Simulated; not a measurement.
# S2NC5H3, a composed functional: a self-consistent calculation at fixed positions

Program: an electronic-structure code (development build), plane waves with its own PAW datasets. The cell is a known structure type with other elements put in, at an estimated volume. It was generated, and needn't be a real material.

## Input

Lengths are in Å, energies in eV and positions fractional. Keys for the starting density, mixing and convergence are left out.

```yaml
crystal:
  lattice:
    - [-3.002687, 0.0, 2.734365]
    - [3.002687, 0.0, 2.734365]
    - [0.0, 7.507269, 2.734365]
  atoms:
    - { symbol: S, position: [0.02609, 0.02609, 0.65822] }
    - { symbol: S, position: [0.68431, 0.68431, 0.34178] }
    - { symbol: "N", position: [0.7865, 0.7865, 0.0] }
    - { symbol: C, position: [0.7396, 0.7396, 0.8684] }
    - { symbol: C, position: [0.608, 0.608, 0.1316] }
    - { symbol: C, position: [0.5213, 0.5213, 0.858] }
    - { symbol: C, position: [0.3793, 0.3793, 0.142] }
    - { symbol: H, position: [0.493913, 0.493913, 0.747531] }
    - { symbol: H, position: [0.241444, 0.241444, 0.252469] }
    - { symbol: C, position: [0.342, 0.342, 0.0] }
    - { symbol: H, position: [0.169305, 0.169305, 0.0] }
kpoints:
  mp_grid: { grid: [5, 5, 3], shift: [0.5, 0.5, 0.0] }
magnetization:
  spin_polarized: false
scf:
  occupations: { method: fermi_dirac }
  lower_state_search: "off"
hamiltonian:
  pseudopotentials: { kind: paw }
  xc: { exchange: { pbe: 0.61, rpw86: 0.39 }, correlation: pbe }
basis:
  ecutwfc: 420
```

## Result

- Free energy: -3499.0536 eV per cell, -318.0958 eV per atom (its zero depends on the PAW datasets)
- Energy extrapolated to zero smearing: -3498.9330 eV per cell
- Valence electrons: 40
- k-points at the start of the run: 24
- Spin: not polarised

Electrons near each atom are the smooth valence density's integral over a sphere (radii in Å: S 1.32, N 1.02, C 1.06, H 0.66). The spheres may overlap, only waves up to 11 Å⁻¹ are summed, and the values aren't ionic charges.

| Atom | Electrons |
|---|---|
| S 1 | 5.18 |
| S 2 | 5.18 |
| N 3 | 6.24 |
| C 4 | 5.68 |
| C 5 | 5.68 |
| C 6 | 5.64 |
| C 7 | 5.64 |
| H 8 | 1.08 |
| H 9 | 1.08 |
| C 10 | 5.67 |
| H 11 | 1.10 |

Long-wave Fourier components of the smooth valence density, as its integral over the cell times exp(-iG·r), in electrons:

| h k l | d, Å | Re | Im |
|---|---|---|---|
| 0 0 1 | 7.507 | 12.9 | 0.00 |
| 0 1 0 | 3.904 | -6.31 | 5.59 |
| 0 1 1 | 3.904 | -6.31 | 5.59 |
| 1 0 0 | 3.904 | -6.31 | 5.59 |
| 1 0 1 | 3.904 | -6.31 | 5.59 |
| 0 0 2 | 3.754 | 1.51 | 0.00 |
| 0 1 2 | 3.145 | -4.78 | -1.91 |
| 0 1 -1 | 3.145 | -4.78 | -1.91 |
| 1 0 2 | 3.145 | -4.78 | -1.91 |
| 1 0 -1 | 3.145 | -4.78 | -1.91 |
| 1 -1 0 | 3.003 | 22.4 | 0.00 |
| 1 -1 1 | 2.788 | 9.54 | 0.00 |
| 1 -1 -1 | 2.788 | 9.54 | 0.00 |
| 1 1 1 | 2.734 | -3.91 | 7.35 |

This state isn't known to be the ground state.
